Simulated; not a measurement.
# F8Rb2Ga2, a composed functional: a self-consistent calculation at fixed positions

Program: an electronic-structure code (development build), plane waves with its own PAW datasets. The cell is disordered. It was generated, and needn't be a real material.

## Input

Lengths are in Å, energies in eV and positions fractional. Keys for the starting density, mixing and convergence are left out.

```yaml
crystal:
  lattice:
    - [7.129815, -0.28465, -0.099597]
    - [-0.6126, 5.768093, 1.275728]
    - [-0.102478, -0.358478, 6.140894]
  atoms:
    - { symbol: F, position: [0.712982, 0.209009, 0.665855] }
    - { symbol: F, position: [0.318546, 0.032871, 0.681999] }
    - { symbol: Rb, position: [0.700496, 0.771885, 0.020368] }
    - { symbol: Rb, position: [0.05214, 0.600691, 0.564682] }
    - { symbol: F, position: [0.533737, 0.696244, 0.557354] }
    - { symbol: F, position: [0.301335, 0.233445, 0.90658] }
    - { symbol: Ga, position: [0.241307, 0.5582, 0.075267] }
    - { symbol: Ga, position: [0.035913, 0.144913, 0.259172] }
    - { symbol: F, position: [0.347257, 0.976008, 0.145349] }
    - { symbol: F, position: [0.526881, 0.392066, 0.74695] }
    - { symbol: F, position: [0.452922, 0.143946, 0.401735] }
    - { symbol: F, position: [0.042532, 0.117062, 0.83878] }
kpoints:
  mp_grid: { grid: [3, 3, 3], shift: [0.5, 0.5, 0.5] }
magnetization:
  spin_polarized: false
scf:
  occupations: { method: fermi_dirac }
  lower_state_search: "off"
hamiltonian:
  pseudopotentials: { kind: paw }
  xc:
    exchange: { pbe: { weight: 1.0, kappa: 0.91, mu: 0.1096 } }
    correlation: { pbe: { weight: 1.0, beta: 0.0716 } }
basis:
  ecutwfc: 420
```

## Result

- Free energy: -20222.9001 eV per cell, -1685.2417 eV per atom (its zero depends on the PAW datasets)
- Energy extrapolated to zero smearing: -20222.6975 eV per cell
- Valence electrons: 100
- k-points at the start of the run: 14
- Spin: not polarised

Electrons near each atom are the smooth valence density's integral over a sphere (radii in Å: F 0.96, Rb 1.40, Ga 1.40). The spheres may overlap, only waves up to 11 Å⁻¹ are summed, and the values aren't ionic charges.

| Atom | Electrons |
|---|---|
| F 1 | 6.47 |
| F 2 | 6.44 |
| Rb 3 | 7.42 |
| Rb 4 | 7.42 |
| F 5 | 6.49 |
| F 6 | 6.46 |
| Ga 7 | 11.48 |
| Ga 8 | 11.45 |
| F 9 | 6.51 |
| F 10 | 6.39 |
| F 11 | 6.41 |
| F 12 | 6.53 |

Long-wave Fourier components of the smooth valence density, as its integral over the cell times exp(-iG·r), in electrons:

| h k l | d, Å | Re | Im |
|---|---|---|---|
| 1 0 0 | 7.061 | -6.85 | -22.4 |
| 0 0 1 | 6.073 | 5.09 | 6.35 |
| 0 1 0 | 5.803 | 9.04 | -14.9 |
| 1 -1 0 | 4.833 | 8.03 | 2.05 |
| 1 0 -1 | 4.616 | 12.9 | -1.72 |
| 1 0 1 | 4.592 | -2.97 | -21.0 |
| 0 1 1 | 4.570 | 4.53 | -3.68 |
| 1 1 0 | 4.200 | -3.88 | -7.15 |
| 1 -1 -1 | 4.057 | 1.26 | 8.50 |
| 0 1 -1 | 3.901 | -7.46 | 6.52 |
| 1 1 1 | 3.648 | -6.55 | 7.81 |
| 1 -1 1 | 3.556 | 23.1 | 12.3 |
| 2 0 0 | 3.530 | 4.00 | -4.69 |
| 1 1 -1 | 3.288 | 1.17 | -2.29 |

This state isn't known to be the ground state.
